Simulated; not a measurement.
# Y2O4Cu2, LDA with spin-orbit coupling: a self-consistent calculation at fixed positions

Program: an electronic-structure code (development build), plane waves with its own PAW datasets. The cell is strained, with displaced atoms. It was generated, and needn't be a real material.

## Input

Lengths are in Å, energies in eV and positions fractional. Keys for the starting density, mixing and convergence are left out.

```yaml
crystal:
  lattice:
    - [1.790762, 3.103229, -0.001566]
    - [-1.789193, 3.102323, -0.000849]
    - [-0.002311, -0.004494, 11.544574]
  atoms:
    - { symbol: "Y", position: [0.985156, 0.045582, 0.002871] }
    - { symbol: "Y", position: [0.992855, 0.007477, 0.496357] }
    - { symbol: O, position: [0.359344, 0.339782, 0.089623] }
    - { symbol: O, position: [0.643157, 0.678681, 0.59423] }
    - { symbol: O, position: [0.327301, 0.330909, 0.408168] }
    - { symbol: O, position: [0.632748, 0.707955, 0.915782] }
    - { symbol: Cu, position: [0.339379, 0.323337, 0.243085], spin: 1, spin_axis: [-0.0002, -0.00039, 1.0] }
    - { symbol: Cu, position: [0.678391, 0.66837, 0.744348], spin: 1, spin_axis: [-0.0002, -0.00039, 1.0] }
kpoints:
  mp_grid: { grid: [6, 6, 2], shift: [0.0, 0.0, 0.0] }
magnetization:
  noncollinear: true
  spin_orbit: true
scf:
  occupations: { method: fermi_dirac }
hamiltonian:
  pseudopotentials: { kind: paw_fr }
  xc: lda
basis:
  ecutwfc: 420
```

## Result

- Free energy: -22834.2604 eV per cell, -2854.2825 eV per atom (its zero depends on the PAW datasets)
- Energy extrapolated to zero smearing: -22834.2604 eV per cell
- Valence electrons: 84
- k-points at the start of the run: 72
- Spin: spinor wavefunctions, with every site's spin moment under 0.01 μB

Electrons near each atom are the smooth valence density's integral over a sphere (radii in Å: Y 1.40, O 0.95, Cu 1.40). The spheres may overlap, only waves up to 11 Å⁻¹ are summed, and the values aren't ionic charges.

| Atom | Electrons |
|---|---|
| Y 1 | 9.01 |
| Y 2 | 8.92 |
| O 3 | 5.73 |
| O 4 | 5.71 |
| O 5 | 5.66 |
| O 6 | 5.66 |
| Cu 7 | 18.98 |
| Cu 8 | 18.96 |

Long-wave Fourier components of the smooth valence density, as the integral over the cell of the density times exp(-iG·r), in electrons:

| h k l | d, Å | Re | Im |
|---|---|---|---|
| 0 0 1 | 11.545 | 0.41 | -0.49 |
| 0 0 2 | 5.772 | -8.13 | -2.91 |
| 0 0 3 | 3.848 | 0.82 | -0.86 |
| 1 1 0 | 3.103 | -13.8 | -0.36 |
| 1 0 0 | 3.102 | -14.5 | 0.92 |
| 0 1 0 | 3.100 | -11.1 | -1.47 |
| 1 1 -1 | 2.997 | -32.5 | 1.66 |
| 1 0 -1 | 2.996 | 31.9 | -1.17 |
| 1 1 1 | 2.996 | 33.0 | -0.66 |
| 1 0 1 | 2.995 | -34.0 | 0.39 |
| 0 1 -1 | 2.994 | 34.4 | -1.70 |
| 0 1 1 | 2.994 | -34.1 | -1.86 |
| 0 0 4 | 2.886 | 27.4 | 5.15 |
| 1 1 -2 | 2.734 | 21.0 | -1.43 |

This state isn't known to be the ground state.
